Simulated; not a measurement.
# As6Si6, r2SCAN: a self-consistent calculation at fixed positions

Program: an electronic-structure code (development build), plane waves with its own PAW datasets. The cell is a known structure type with other elements put in, then strained and with its atoms displaced. It was generated, and needn't be a real material.

## Input

Lengths are in Å, energies in eV and positions fractional. Keys for the starting density, mixing and convergence are left out.

```yaml
crystal:
  lattice:
    - [3.600405, -0.053045, 0.019626]
    - [-1.846141, 3.248721, 0.044822]
    - [0.096196, 0.309219, 17.309102]
  atoms:
    - { symbol: As, position: [0.025498, 0.981011, 0.000141] }
    - { symbol: As, position: [0.045003, 0.059675, 0.49996] }
    - { symbol: As, position: [0.311437, 0.633445, 0.173964] }
    - { symbol: As, position: [0.638711, 0.301256, 0.665846] }
    - { symbol: As, position: [0.371839, 0.692717, 0.831298] }
    - { symbol: As, position: [0.686331, 0.320962, 0.335645] }
    - { symbol: Si, position: [0.029958, 0.025485, 0.122488] }
    - { symbol: Si, position: [0.994665, 0.019394, 0.624429] }
    - { symbol: Si, position: [0.338607, 0.642315, 0.288296] }
    - { symbol: Si, position: [0.652855, 0.302966, 0.790897] }
    - { symbol: Si, position: [0.274075, 0.602656, 0.958253] }
    - { symbol: Si, position: [0.672492, 0.351243, 0.453054] }
kpoints:
  mp_grid: { grid: [6, 6, 1], shift: [0.5, 0.0, 0.5] }
magnetization:
  spin_polarized: false
scf:
  occupations: { method: fermi_dirac }
  lower_state_search: "off"
hamiltonian:
  pseudopotentials: { kind: paw }
  xc: r2scan
basis:
  ecutwfc: 500
```

## Result

- Free energy: -33010.0861 eV per cell, -2750.8405 eV per atom (its zero depends on the PAW datasets)
- Energy extrapolated to zero smearing: -33009.9841 eV per cell
- Valence electrons: 114
- k-points at the start of the run: 18
- Spin: not polarised

Electrons near each atom are the smooth valence density's integral over a sphere (radii in Å: As 1.40, Si 1.40). The spheres may overlap, only waves up to 11 Å⁻¹ are summed, and the values aren't ionic charges.

| Atom | Electrons |
|---|---|
| As 1 | 14.90 |
| As 2 | 14.84 |
| As 3 | 14.92 |
| As 4 | 14.88 |
| As 5 | 14.84 |
| As 6 | 14.91 |
| Si 7 | 3.98 |
| Si 8 | 4.17 |
| Si 9 | 4.35 |
| Si 10 | 4.18 |
| Si 11 | 4.09 |
| Si 12 | 4.30 |

Long-wave Fourier components of the smooth valence density, as its integral over the cell times exp(-iG·r), in electrons:

| h k l | d, Å | Re | Im |
|---|---|---|---|
| 0 0 1 | 17.300 | -0.88 | -0.28 |
| 0 0 2 | 8.650 | -0.97 | 0.66 |
| 0 0 3 | 5.767 | 0.29 | 0.73 |
| 0 0 4 | 4.325 | 1.72 | 0.90 |
| 0 0 5 | 3.460 | 3.82 | -1.23 |
| 0 1 0 | 3.220 | 1.14 | -5.29 |
| 0 1 1 | 3.186 | -0.12 | 28.8 |
| 1 -1 0 | 3.182 | -0.83 | 0.48 |
| 0 1 -1 | 3.146 | -0.90 | 19.9 |
| 1 -1 -1 | 3.133 | -0.90 | 13.8 |
| 1 -1 1 | 3.125 | 3.88 | 15.9 |
| 1 0 0 | 3.103 | -1.34 | -4.46 |
| 1 0 1 | 3.069 | -1.39 | -22.2 |
| 0 1 2 | 3.053 | 26.4 | -4.91 |

This state isn't known to be the ground state.
